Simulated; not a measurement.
# P8V2, PBE: a self-consistent calculation at fixed positions

Program: an electronic-structure code (development build), plane waves with its own PAW datasets. The cell is strained, with displaced atoms. It was generated, and needn't be a real material.

## Input

Lengths are in Å, energies in eV and positions fractional. Keys for the starting density, mixing and convergence are left out.

```yaml
crystal:
  lattice:
    - [5.422626, 0.016711, -0.06169]
    - [2.693841, -5.613726, -0.007762]
    - [2.223992, 0.029717, -5.520427]
  atoms:
    - { symbol: P, position: [0.482799, 0.580371, 0.828624] }
    - { symbol: P, position: [0.963766, 0.557197, 0.661816] }
    - { symbol: P, position: [0.49816, 0.420244, 0.187887] }
    - { symbol: P, position: [0.016871, 0.472778, 0.326826] }
    - { symbol: V, position: [0.09131, 0.865014, 0.734044] }
    - { symbol: V, position: [0.92354, 0.124325, 0.248937] }
    - { symbol: P, position: [0.384187, 0.785378, 0.289238] }
    - { symbol: P, position: [0.81178, 0.80793, 0.174961] }
    - { symbol: P, position: [0.618755, 0.194864, 0.633015] }
    - { symbol: P, position: [0.165319, 0.21772, 0.829694] }
kpoints:
  mp_grid: { grid: [4, 3, 4], shift: [0.5, 0.0, 0.0] }
magnetization:
  spin_polarized: false
scf:
  occupations: { method: cold, width: 0.0204 }
  lower_state_search: "off"
hamiltonian:
  pseudopotentials: { kind: paw }
  xc: pbe
basis:
  ecutwfc: 420
```

## Result

- Free energy: -11872.0100 eV per cell, -1187.2010 eV per atom (its zero depends on the PAW datasets)
- Energy extrapolated to zero smearing: -11872.0100 eV per cell
- Valence electrons: 66
- k-points at the start of the run: 24
- Spin: not polarised

Electrons near each atom are the smooth valence density's integral over a sphere (radii in Å: P 1.39, V 1.40). The spheres may overlap, only waves up to 11 Å⁻¹ are summed, and the values aren't ionic charges.

| Atom | Electrons |
|---|---|
| P 1 | 4.72 |
| P 2 | 5.05 |
| P 3 | 4.88 |
| P 4 | 5.09 |
| V 5 | 12.25 |
| V 6 | 12.50 |
| P 7 | 4.78 |
| P 8 | 4.84 |
| P 9 | 4.66 |
| P 10 | 4.76 |

Long-wave Fourier components of the smooth valence density, as its integral over the cell times exp(-iG·r), in electrons:

| h k l | d, Å | Re | Im |
|---|---|---|---|
| 0 1 0 | 5.622 | 6.11 | 1.16 |
| 0 0 1 | 5.495 | -1.48 | -1.19 |
| 1 0 0 | 4.578 | 16.2 | -0.60 |
| 1 1 0 | 4.569 | 17.7 | 0.45 |
| 1 0 1 | 4.359 | 8.09 | -0.36 |
| 1 1 1 | 4.329 | -3.87 | -2.03 |
| 0 1 -1 | 3.946 | 8.70 | 0.53 |
| 0 1 1 | 3.913 | -8.98 | -0.51 |
| 1 1 -1 | 3.033 | 4.68 | -0.77 |
| 1 0 -1 | 3.029 | -10.8 | -0.32 |
| 1 -1 0 | 3.004 | 3.79 | 0.19 |
| 1 2 0 | 2.997 | 8.98 | 0.29 |
| 1 -1 1 | 2.946 | 22.0 | 0.66 |
| 1 2 1 | 2.919 | -22.3 | -1.23 |

This state isn't known to be the ground state.
